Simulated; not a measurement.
# Er2Mo2C3, PBE: a self-consistent calculation at fixed positions

Program: an electronic-structure code (development build), plane waves with its own PAW datasets. The cell is a known structure type with other elements put in, at an estimated volume. It was generated, and needn't be a real material.

## Input

Lengths are in Å, energies in eV and positions fractional. Keys for the starting density, mixing and convergence are left out.

```yaml
crystal:
  lattice:
    - [0.0, 3.29343544, 0.0]
    - [5.82175362, -1.64671722, 0.0]
    - [2.2159549, 0.0, -5.19271929]
  atoms:
    - { symbol: Er, position: [0.39147, 0.78294, 0.81937], spin: 3.0 }
    - { symbol: Er, position: [0.60853, 0.21706, 0.18063], spin: 3.0 }
    - { symbol: Mo, position: [0.15766, 0.31532, 0.6741], spin: 2.0 }
    - { symbol: Mo, position: [0.84234, 0.68468, 0.3259], spin: 2.0 }
    - { symbol: C, position: [0.2512, 0.5024, 0.268] }
    - { symbol: C, position: [0.7488, 0.4976, 0.732] }
    - { symbol: C, position: [0.0, 0.0, 0.0] }
kpoints:
  mp_grid: { grid: [6, 4, 4], shift: [0.0, 0.0, 0.0] }
magnetization:
  spin_polarized: true
scf:
  occupations: { method: fermi_dirac }
hamiltonian:
  pseudopotentials: { kind: paw }
  xc: pbe
basis:
  ecutwfc: 420
```

## Result

- Free energy: -34841.2118 eV per cell, -4977.3160 eV per atom (its zero depends on the PAW datasets)
- Energy extrapolated to zero smearing: -34841.1015 eV per cell
- Valence electrons: 84
- k-points at the start of the run: 52
- Spin: collinear
- Total spin moment of the cell: about 5.5 μB

Electrons near each atom are the smooth valence density's integral over a sphere (radii in Å: Er 1.40, Mo 1.40, C 1.06). The spheres may overlap, only waves up to 11 Å⁻¹ are summed, and the values aren't ionic charges. The spin moments are the program's own, from other spheres that don't overlap.

| Atom | Electrons | Spin moment, μB |
|---|---|---|
| Er 1 | 20.09 | 2.70 |
| Er 2 | 20.09 | 2.70 |
| Mo 3 | 13.20 | 0.00 |
| Mo 4 | 13.20 | 0.00 |
| C 5 | 4.00 | 0.00 |
| C 6 | 4.00 | 0.00 |
| C 7 | 3.92 | 0.00 |

Long-wave Fourier components of the smooth valence density, as its integral over the cell times exp(-iG·r), in electrons:

| h k l | d, Å | Re | Im |
|---|---|---|---|
| 0 1 0 | 5.355 | -4.80 | 0.00 |
| 0 0 1 | 5.193 | 8.15 | 0.00 |
| 0 1 1 | 4.782 | -3.33 | 0.00 |
| 0 1 -1 | 3.159 | 21.9 | 0.00 |
| 1 0 0 | 3.148 | -11.7 | 0.00 |
| 1 -1 0 | 3.148 | -11.7 | 0.00 |
| 0 2 1 | 2.885 | -24.5 | 0.00 |
| 1 -1 -1 | 2.841 | 11.7 | 0.00 |
| 1 0 1 | 2.841 | 11.7 | 0.00 |
| 0 1 2 | 2.809 | -25.1 | 0.00 |
| 0 2 0 | 2.677 | -27.3 | 0.00 |
| 0 0 2 | 2.596 | -26.1 | 0.00 |
| 1 0 -1 | 2.564 | -30.1 | 0.00 |
| 1 -1 1 | 2.564 | -30.1 | 0.00 |

This state isn't known to be the ground state. An open f shell has many self-consistent states, and a run often ends in a higher one.
